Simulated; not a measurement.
# K4Cu4O4, PBEsol: a self-consistent calculation at fixed positions

Program: an electronic-structure code (development build), plane waves with its own PAW datasets. The cell is strained, with displaced atoms. It was generated, and needn't be a real material.

## Input

Lengths are in Å, energies in eV and positions fractional. Keys for the starting density, mixing and convergence are left out.

```yaml
crystal:
  lattice:
    - [0.015704, -0.02155, 5.443058]
    - [4.593475, -4.627897, 2.753544]
    - [4.745713, 4.79584, -2.726553]
  atoms:
    - { symbol: K, position: [0.731179, 0.195449, 0.169079] }
    - { symbol: K, position: [0.087083, 0.188294, 0.813738] }
    - { symbol: K, position: [0.804369, 0.805553, 0.802729] }
    - { symbol: K, position: [0.43369, 0.820071, 0.201938] }
    - { symbol: Cu, position: [0.078263, 0.501963, 0.208051] }
    - { symbol: Cu, position: [0.38831, 0.224179, 0.519487] }
    - { symbol: Cu, position: [0.422751, 0.503222, 0.771297] }
    - { symbol: Cu, position: [0.088555, 0.776846, 0.505185] }
    - { symbol: O, position: [0.249939, 0.796688, 0.768568] }
    - { symbol: O, position: [0.991919, 0.784223, 0.218394] }
    - { symbol: O, position: [0.244691, 0.242665, 0.234637] }
    - { symbol: O, position: [0.557804, 0.223897, 0.771055] }
kpoints:
  mp_grid: { grid: [4, 3, 3], shift: [0.0, 0.5, 0.0] }
magnetization:
  spin_polarized: false
scf:
  occupations: { method: methfessel_paxton, width: 0.0311 }
  lower_state_search: "off"
hamiltonian:
  pseudopotentials: { kind: paw }
  xc: pbesol
basis:
  ecutwfc: 420
```

## Result

- Free energy: -34663.2007 eV per cell, -2888.6001 eV per atom (its zero depends on the PAW datasets)
- Energy extrapolated to zero smearing: -34663.2007 eV per cell
- Valence electrons: 136
- k-points at the start of the run: 19
- Spin: not polarised

Electrons near each atom are the smooth valence density's integral over a sphere (radii in Å: K 1.40, Cu 1.40, O 0.95). The spheres may overlap, only waves up to 11 Å⁻¹ are summed, and the values aren't ionic charges.

| Atom | Electrons |
|---|---|
| K 1 | 7.87 |
| K 2 | 7.88 |
| K 3 | 7.90 |
| K 4 | 7.86 |
| Cu 5 | 19.43 |
| Cu 6 | 19.27 |
| Cu 7 | 19.04 |
| Cu 8 | 19.01 |
| O 9 | 5.64 |
| O 10 | 5.60 |
| O 11 | 5.69 |
| O 12 | 5.72 |

Long-wave Fourier components of the smooth valence density, as the integral over the cell of the density times exp(-iG·r), in electrons:

| h k l | d, Å | Re | Im |
|---|---|---|---|
| 0 0 1 | 6.745 | -13.7 | 3.53 |
| 0 1 0 | 6.507 | -14.2 | 0.12 |
| 1 1 -1 | 4.726 | 2.92 | -48.3 |
| 1 1 0 | 4.714 | 0.02 | 41.9 |
| 0 1 -1 | 4.699 | -9.24 | -2.09 |
| 1 0 0 | 4.694 | 3.04 | -37.4 |
| 1 0 -1 | 4.690 | 0.98 | 45.6 |
| 0 1 1 | 4.667 | -6.59 | -0.36 |
| 0 0 2 | 3.372 | -32.2 | -9.26 |
| 1 1 -2 | 3.361 | -9.33 | -1.81 |
| 1 1 1 | 3.348 | -0.97 | 7.19 |
| 1 0 1 | 3.347 | 1.81 | -8.21 |
| 1 0 -2 | 3.342 | 5.09 | 3.29 |
| 1 2 -1 | 3.310 | 5.01 | 0.72 |

This state isn't known to be the ground state.
